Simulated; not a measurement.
# Ga2Cs4Tl2, r2SCAN: a self-consistent calculation at fixed positions

Program: an electronic-structure code (development build), plane waves with its own PAW datasets. The cell is a known structure type with other elements put in, at an estimated volume. It was generated, and needn't be a real material.

## Input

Lengths are in Å, energies in eV and positions fractional. Keys for the starting density, mixing and convergence are left out.

```yaml
crystal:
  lattice:
    - [0.0, 0.0, 7.475369]
    - [4.589212, -4.589212, 3.737684]
    - [4.589212, 4.589212, -3.737684]
  atoms:
    - { symbol: Ga, position: [0.75, 0.5, 0.5] }
    - { symbol: Ga, position: [0.25, 0.5, 0.5] }
    - { symbol: Cs, position: [0.67, 0.5, 0.84] }
    - { symbol: Cs, position: [0.17, 0.16, 0.5] }
    - { symbol: Cs, position: [0.33, 0.5, 0.16] }
    - { symbol: Cs, position: [0.83, 0.84, 0.5] }
    - { symbol: Tl, position: [0.25, 0.0, 0.0] }
    - { symbol: Tl, position: [0.75, 0.0, 0.0] }
kpoints:
  mp_grid: { grid: [3, 3, 3], shift: [0.0, 0.0, 0.0] }
magnetization:
  spin_polarized: false
scf:
  occupations: { method: fermi_dirac }
  lower_state_search: "off"
hamiltonian:
  pseudopotentials: { kind: paw }
  xc: r2scan
basis:
  ecutwfc: 500
```

## Result

- Free energy: -53234.8621 eV per cell, -6654.3578 eV per atom (its zero depends on the PAW datasets)
- Energy extrapolated to zero smearing: -53234.6735 eV per cell
- Valence electrons: 88
- k-points at the start of the run: 6
- Spin: not polarised

Electrons near each atom are the smooth valence density's integral over a sphere (radii in Å: Ga 1.40, Cs 1.40, Tl 1.40). The spheres may overlap, only waves up to 11 Å⁻¹ are summed, and the values aren't ionic charges.

| Atom | Electrons |
|---|---|
| Ga 1 | 11.96 |
| Ga 2 | 11.96 |
| Cs 3 | 6.74 |
| Cs 4 | 6.74 |
| Cs 5 | 6.74 |
| Cs 6 | 6.74 |
| Tl 7 | 11.21 |
| Tl 8 | 11.21 |

Long-wave Fourier components of the smooth valence density, as its integral over the cell times exp(-iG·r), in electrons:

| h k l | d, Å | Re | Im |
|---|---|---|---|
| 0 0 1 | 6.490 | -7.83 | 0.00 |
| 0 1 0 | 6.490 | -7.83 | 0.00 |
| 0 1 1 | 4.589 | 29.7 | 0.00 |
| 0 1 -1 | 4.589 | 29.7 | 0.00 |
| 2 1 -1 | 3.738 | -20.0 | 0.00 |
| 1 0 1 | 3.598 | -11.9 | 0.00 |
| 1 0 -2 | 3.598 | 11.9 | 0.00 |
| 1 1 1 | 3.598 | 11.9 | 0.00 |
| 1 1 -2 | 3.598 | -11.9 | 0.00 |
| 1 2 0 | 3.598 | -11.9 | 0.00 |
| 1 2 -1 | 3.598 | 11.9 | 0.00 |
| 1 -1 0 | 3.598 | 11.9 | 0.00 |
| 1 -1 -1 | 3.598 | -11.9 | 0.00 |
| 0 0 2 | 3.245 | 37.9 | 0.00 |

This state isn't known to be the ground state.
